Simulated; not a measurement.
# F2O2KAm, r2SCAN: a self-consistent calculation at fixed positions

Program: an electronic-structure code (development build), plane waves with its own PAW datasets. The cell matches entry 4124620 of the Crystallography Open Database, at 1.047 times its volume per atom.

## Input

Lengths are in Å, energies in eV and positions fractional. Keys for the starting density, mixing and convergence are left out.

```yaml
crystal:
  lattice:
    - [1.332625, -4.071143, 0.0]
    - [0.0, 2.253676, -3.642945]
    - [5.552333, 4.071143, 0.0]
  atoms:
    - { symbol: F, position: [0.356, 0.644, 0.068] }
    - { symbol: F, position: [0.644, 0.356, 0.932] }
    - { symbol: O, position: [0.102, 0.898, 0.306] }
    - { symbol: O, position: [0.898, 0.102, 0.694] }
    - { symbol: K, position: [0.5, 0.5, 0.5] }
    - { symbol: Am, position: [0.0, 0.0, 0.0] }
kpoints:
  mp_grid: { grid: [5, 5, 3], shift: [0.5, 0.5, 0.5] }
magnetization:
  spin_polarized: false
scf:
  occupations: { method: fermi_dirac }
  lower_state_search: standard
hamiltonian:
  pseudopotentials: { kind: paw }
  xc: r2scan
basis:
  ecutwfc: 500
```

## Result

- Free energy: -19923.7104 eV per cell, -3320.6184 eV per atom (its zero depends on the PAW datasets)
- Energy extrapolated to zero smearing: -19923.7024 eV per cell
- Valence electrons: 52
- k-points at the start of the run: 24
- Spin: not polarised

Electrons near each atom are the smooth valence density's integral over a sphere (radii in Å: F 0.96, O 0.95, K 1.40, Am 1.40). The spheres may overlap, only waves up to 11 Å⁻¹ are summed, and the values aren't ionic charges.

| Atom | Electrons |
|---|---|
| F 1 | 6.73 |
| F 2 | 6.73 |
| O 3 | 5.62 |
| O 4 | 5.62 |
| K 5 | 7.85 |
| Am 6 | 14.59 |

Long-wave Fourier components of the smooth valence density, as the integral over the cell of the density times exp(-iG·r), in electrons:

| h k l | d, Å | Re | Im |
|---|---|---|---|
| 0 0 1 | 6.425 | 14.7 | 0.00 |
| 0 1 0 | 3.643 | 4.87 | 0.00 |
| 1 0 0 | 3.643 | 4.87 | 0.00 |
| 1 -1 -1 | 3.643 | 4.88 | 0.00 |
| 0 1 1 | 3.462 | 15.5 | 0.00 |
| 1 0 -1 | 3.462 | 15.5 | 0.00 |
| 1 -1 0 | 3.462 | 15.5 | 0.00 |
| 0 0 2 | 3.213 | 14.7 | 0.00 |
| 0 1 -1 | 2.940 | -3.85 | 0.00 |
| 1 0 1 | 2.940 | -3.85 | 0.00 |
| 1 -1 -2 | 2.940 | -3.86 | 0.00 |
| 0 1 2 | 2.673 | -3.43 | 0.00 |
| 1 0 -2 | 2.673 | -3.43 | 0.00 |
| 1 -1 1 | 2.673 | -3.41 | 0.00 |

This state isn't known to be the ground state.
